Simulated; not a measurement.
# Sr2Cl4O8, PBE: a self-consistent calculation at fixed positions

Program: an electronic-structure code (development build), plane waves with its own PAW datasets. The cell is disordered. It was generated, and needn't be a real material.

## Input

Lengths are in Å, energies in eV and positions fractional. Keys for the starting density, mixing and convergence are left out.

```yaml
crystal:
  lattice:
    - [7.182342, -0.200939, 1.180651]
    - [0.747228, 6.805268, -0.875532]
    - [0.291962, -0.190022, 5.147812]
  atoms:
    - { symbol: Sr, position: [0.288937, 0.746062, 0.917189] }
    - { symbol: Sr, position: [0.735177, 0.371585, 0.576039] }
    - { symbol: Cl, position: [0.377578, 0.153885, 0.428922] }
    - { symbol: Cl, position: [0.081317, 0.965916, 0.528613] }
    - { symbol: Cl, position: [0.852945, 0.687849, 0.180246] }
    - { symbol: Cl, position: [0.17172, 0.429241, 0.31345] }
    - { symbol: O, position: [0.535794, 0.072894, 0.859239] }
    - { symbol: O, position: [0.449967, 0.571724, 0.336165] }
    - { symbol: O, position: [0.899581, 0.746271, 0.741411] }
    - { symbol: O, position: [0.844589, 0.017856, 0.135911] }
    - { symbol: O, position: [0.761873, 0.934629, 0.557563] }
    - { symbol: O, position: [0.276662, 0.226875, 0.895446] }
    - { symbol: O, position: [0.551902, 0.849743, 0.28692] }
    - { symbol: O, position: [0.028934, 0.390745, 0.902901] }
kpoints:
  mp_grid: { grid: [3, 3, 4], shift: [0.0, 0.5, 0.5] }
magnetization:
  spin_polarized: false
scf:
  occupations: { method: fermi_dirac }
  lower_state_search: "off"
hamiltonian:
  pseudopotentials: { kind: paw }
  xc: pbe
basis:
  ecutwfc: 420
```

## Result

- Free energy: -15920.0200 eV per cell, -1137.1443 eV per atom (its zero depends on the PAW datasets)
- Energy extrapolated to zero smearing: -15919.8153 eV per cell
- Valence electrons: 96
- k-points at the start of the run: 18
- Spin: not polarised

Electrons near each atom are the smooth valence density's integral over a sphere (radii in Å: Sr 1.40, Cl 1.28, O 0.95). The spheres may overlap, only waves up to 11 Å⁻¹ are summed, and the values aren't ionic charges.

| Atom | Electrons |
|---|---|
| Sr 1 | 7.85 |
| Sr 2 | 7.86 |
| Cl 3 | 5.96 |
| Cl 4 | 6.02 |
| Cl 5 | 5.95 |
| Cl 6 | 5.99 |
| O 7 | 5.22 |
| O 8 | 5.29 |
| O 9 | 5.24 |
| O 10 | 5.20 |
| O 11 | 5.17 |
| O 12 | 5.19 |
| O 13 | 5.20 |
| O 14 | 5.25 |

Long-wave Fourier components of the smooth valence density, as its integral over the cell times exp(-iG·r), in electrons:

| h k l | d, Å | Re | Im |
|---|---|---|---|
| 1 0 0 | 7.072 | 1.37 | 0.83 |
| 0 1 0 | 6.785 | 6.29 | 4.12 |
| 1 1 0 | 5.151 | -12.1 | 8.66 |
| 0 0 1 | 4.958 | -3.68 | -0.69 |
| 1 -1 0 | 4.675 | 2.68 | 3.93 |
| 1 0 1 | 4.589 | 3.80 | -1.86 |
| 0 1 -1 | 4.383 | -7.13 | -1.84 |
| 1 -1 1 | 3.987 | 4.85 | -2.43 |
| 0 1 1 | 3.707 | 4.24 | 4.55 |
| 1 0 -1 | 3.679 | 3.58 | -13.3 |
| 1 1 1 | 3.638 | -8.38 | 0.63 |
| 2 0 0 | 3.536 | -4.06 | 9.87 |
| 1 1 -1 | 3.509 | -6.29 | 1.86 |
| 0 2 0 | 3.392 | 0.35 | 5.46 |

This state isn't known to be the ground state.
